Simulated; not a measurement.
# TiSr15S16, r2SCAN: a self-consistent calculation at fixed positions

Program: an electronic-structure code (development build), plane waves with its own PAW datasets. The cell is a crystal's, with a point defect. It was generated, and needn't be a real material.

## Input

Lengths are in Å, energies in eV and positions fractional. Keys for the starting density, mixing and convergence are left out.

```yaml
crystal:
  lattice:
    - [-5.99339688, 5.99339688, 5.99339688]
    - [5.99339688, -5.99339688, 5.99339688]
    - [5.99339688, 5.99339688, -5.99339688]
  atoms:
    - { symbol: Ti, position: [0.0, 0.0, 0.0], spin: 2.0 }
    - { symbol: Sr, position: [0.0, 0.25, 0.75] }
    - { symbol: Sr, position: [0.0, 0.5, 0.5] }
    - { symbol: Sr, position: [0.0, 0.75, 0.25] }
    - { symbol: Sr, position: [0.25, 0.0, 0.75] }
    - { symbol: Sr, position: [0.25, 0.25, 0.5] }
    - { symbol: Sr, position: [0.25, 0.5, 0.25] }
    - { symbol: Sr, position: [0.25, 0.75, 0.0] }
    - { symbol: Sr, position: [0.5, 0.0, 0.5] }
    - { symbol: Sr, position: [0.5, 0.25, 0.25] }
    - { symbol: Sr, position: [0.5, 0.5, 0.0] }
    - { symbol: Sr, position: [0.5, 0.75, 0.75] }
    - { symbol: Sr, position: [0.75, 0.0, 0.25] }
    - { symbol: Sr, position: [0.75, 0.25, 0.0] }
    - { symbol: Sr, position: [0.75, 0.5, 0.75] }
    - { symbol: Sr, position: [0.75, 0.75, 0.5] }
    - { symbol: S, position: [0.5, 0.5, 0.5] }
    - { symbol: S, position: [0.5, 0.75, 0.25] }
    - { symbol: S, position: [0.5, 0.0, 0.0] }
    - { symbol: S, position: [0.5, 0.25, 0.75] }
    - { symbol: S, position: [0.75, 0.5, 0.25] }
    - { symbol: S, position: [0.751097741, 0.751097741, 0.0] }
    - { symbol: S, position: [0.751097741, 0.0, 0.751097741] }
    - { symbol: S, position: [0.75, 0.25, 0.5] }
    - { symbol: S, position: [0.0, 0.5, 0.0] }
    - { symbol: S, position: [0.0, 0.751097741, 0.751097741] }
    - { symbol: S, position: [0.0, 0.0, 0.5] }
    - { symbol: S, position: [0.0, 0.248902259, 0.248902259] }
    - { symbol: S, position: [0.25, 0.5, 0.75] }
    - { symbol: S, position: [0.25, 0.75, 0.5] }
    - { symbol: S, position: [0.248902259, 0.0, 0.248902259] }
    - { symbol: S, position: [0.248902259, 0.248902259, 0.0] }
kpoints:
  mp_grid: { grid: [2, 2, 2], shift: [0.5, 0.5, 0.5] }
magnetization:
  spin_polarized: true
scf:
  occupations: { method: fermi_dirac, width: 0.0304 }
hamiltonian:
  pseudopotentials: { kind: paw }
  xc: r2scan
basis:
  ecutwfc: 500
```

## Result

- Free energy: -70399.5887 eV per cell, -2199.9871 eV per atom (its zero depends on the PAW datasets)
- Energy extrapolated to zero smearing: -70399.5887 eV per cell
- Valence electrons: 258
- k-points at the start of the run: 4 (the crystal's symmetry wasn't imposed)
- Spin: collinear

Electrons near each atom are the smooth valence density's integral over a sphere (radii in Å: Ti 1.40, Sr 1.40, S 1.32). The spheres may overlap, only waves up to 11 Å⁻¹ are summed, and the values aren't ionic charges. The spin moments are the program's own, from other spheres that don't overlap.

| Atom | Electrons | Spin moment, μB |
|---|---|---|
| Ti 1 | 10.32 | 1.71 |
| Sr 2 | 8.03 | 0.00 |
| Sr 3 | 8.03 | 0.00 |
| Sr 4 | 8.03 | 0.00 |
| Sr 5 | 8.03 | 0.00 |
| Sr 6 | 8.03 | 0.00 |
| Sr 7 | 8.03 | 0.00 |
| Sr 8 | 8.03 | 0.00 |
| Sr 9 | 8.03 | 0.00 |
| Sr 10 | 8.03 | 0.00 |
| Sr 11 | 8.03 | 0.00 |
| Sr 12 | 8.03 | 0.00 |
| Sr 13 | 8.03 | 0.00 |
| Sr 14 | 8.03 | 0.00 |
| Sr 15 | 8.03 | 0.00 |
| Sr 16 | 8.03 | 0.00 |
| S 17 | 5.40 | 0.00 |
| S 18 | 5.40 | 0.00 |
| S 19 | 5.40 | 0.00 |
| S 20 | 5.40 | 0.00 |
| S 21 | 5.40 | 0.00 |
| S 22 | 5.37 | -0.01 |
| S 23 | 5.37 | -0.01 |
| S 24 | 5.40 | 0.00 |
| S 25 | 5.40 | 0.00 |
| S 26 | 5.37 | -0.01 |
| S 27 | 5.40 | 0.00 |
| S 28 | 5.37 | -0.01 |
| S 29 | 5.40 | 0.00 |
| S 30 | 5.40 | 0.00 |
| S 31 | 5.37 | -0.01 |
| S 32 | 5.37 | -0.01 |

Long-wave Fourier components of the smooth valence density, as its integral over the cell times exp(-iG·r), in electrons:

| h k l | d, Å | Re | Im |
|---|---|---|---|
| 0 0 1 | 8.476 | 2.39 | 0.00 |
| 0 1 0 | 8.476 | 2.40 | 0.00 |
| 0 1 -1 | 8.476 | 2.40 | 0.00 |
| 1 0 0 | 8.476 | 2.39 | 0.00 |
| 1 0 -1 | 8.476 | 2.39 | 0.00 |
| 1 -1 0 | 8.476 | 2.40 | 0.00 |
| 1 1 -1 | 5.993 | 2.32 | 0.00 |
| 1 -1 1 | 5.993 | 2.32 | 0.00 |
| 1 -1 -1 | 5.993 | 2.32 | 0.00 |
| 0 1 1 | 4.894 | 2.63 | 0.00 |
| 0 1 -2 | 4.894 | 2.63 | 0.00 |
| 0 2 -1 | 4.894 | 2.65 | 0.00 |
| 1 0 1 | 4.894 | 2.62 | 0.00 |
| 1 0 -2 | 4.894 | 2.62 | 0.00 |

This state isn't known to be the ground state.
